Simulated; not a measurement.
# S4BF, PBE: a self-consistent calculation at fixed positions

Program: an electronic-structure code (development build), plane waves with its own PAW datasets. The cell is a known structure type with other elements put in, then strained and with its atoms displaced. It was generated, and needn't be a real material.

## Input

Lengths are in Å, energies in eV and positions fractional. Keys for the starting density, mixing and convergence are left out.

```yaml
crystal:
  lattice:
    - [0.012964, 5.133529, 0.002592]
    - [5.319014, 0.013828, -0.010577]
    - [2.674526, 2.571447, -4.398901]
  atoms:
    - { symbol: S, position: [0.391389, 0.285875, 0.788977] }
    - { symbol: S, position: [0.802754, 0.928585, 0.771512] }
    - { symbol: S, position: [0.590657, 0.104004, 0.220339] }
    - { symbol: S, position: [0.19386, 0.704858, 0.214815] }
    - { symbol: B, position: [0.538735, 0.011419, 0.964818] }
    - { symbol: F, position: [0.982157, 0.0034, 0.996688] }
kpoints:
  mp_grid: { grid: [4, 4, 4], shift: [0.0, 0.0, 0.5] }
magnetization:
  spin_polarized: false
scf:
  occupations: { method: fermi_dirac }
  lower_state_search: "off"
hamiltonian:
  pseudopotentials: { kind: paw }
  xc: pbe
basis:
  ecutwfc: 420
```

## Result

- Free energy: -4564.5482 eV per cell, -760.7580 eV per atom (its zero depends on the PAW datasets)
- Energy extrapolated to zero smearing: -4564.4531 eV per cell
- Valence electrons: 34
- k-points at the start of the run: 32
- Spin: not polarised

Electrons near each atom are the smooth valence density's integral over a sphere (radii in Å: S 1.32, B 1.15, F 0.96). The spheres may overlap, only waves up to 11 Å⁻¹ are summed, and the values aren't ionic charges.

| Atom | Electrons |
|---|---|
| S 1 | 5.34 |
| S 2 | 5.61 |
| S 3 | 5.18 |
| S 4 | 5.20 |
| B 5 | 4.38 |
| F 6 | 6.63 |

Long-wave Fourier components of the smooth valence density, as its integral over the cell times exp(-iG·r), in electrons:

| h k l | d, Å | Re | Im |
|---|---|---|---|
| 0 1 1 | 4.559 | 12.3 | 0.69 |
| 0 1 0 | 4.543 | 13.0 | -1.02 |
| 1 0 0 | 4.435 | 0.20 | 0.85 |
| 1 0 1 | 4.431 | 0.15 | 0.59 |
| 0 0 1 | 4.395 | 11.3 | 0.58 |
| 1 1 1 | 3.703 | 2.57 | -0.33 |
| 1 -1 0 | 3.684 | 2.13 | 0.91 |
| 1 1 2 | 2.835 | 3.76 | -7.71 |
| 1 1 0 | 2.829 | 3.59 | 8.70 |
| 1 -1 -1 | 2.828 | 4.18 | -6.83 |
| 1 -1 1 | 2.819 | 2.83 | 8.22 |
| 0 2 1 | 2.659 | 0.49 | 0.45 |
| 0 1 2 | 2.571 | 4.56 | 0.75 |
| 2 0 1 | 2.567 | -0.43 | 0.38 |

This state isn't known to be the ground state.
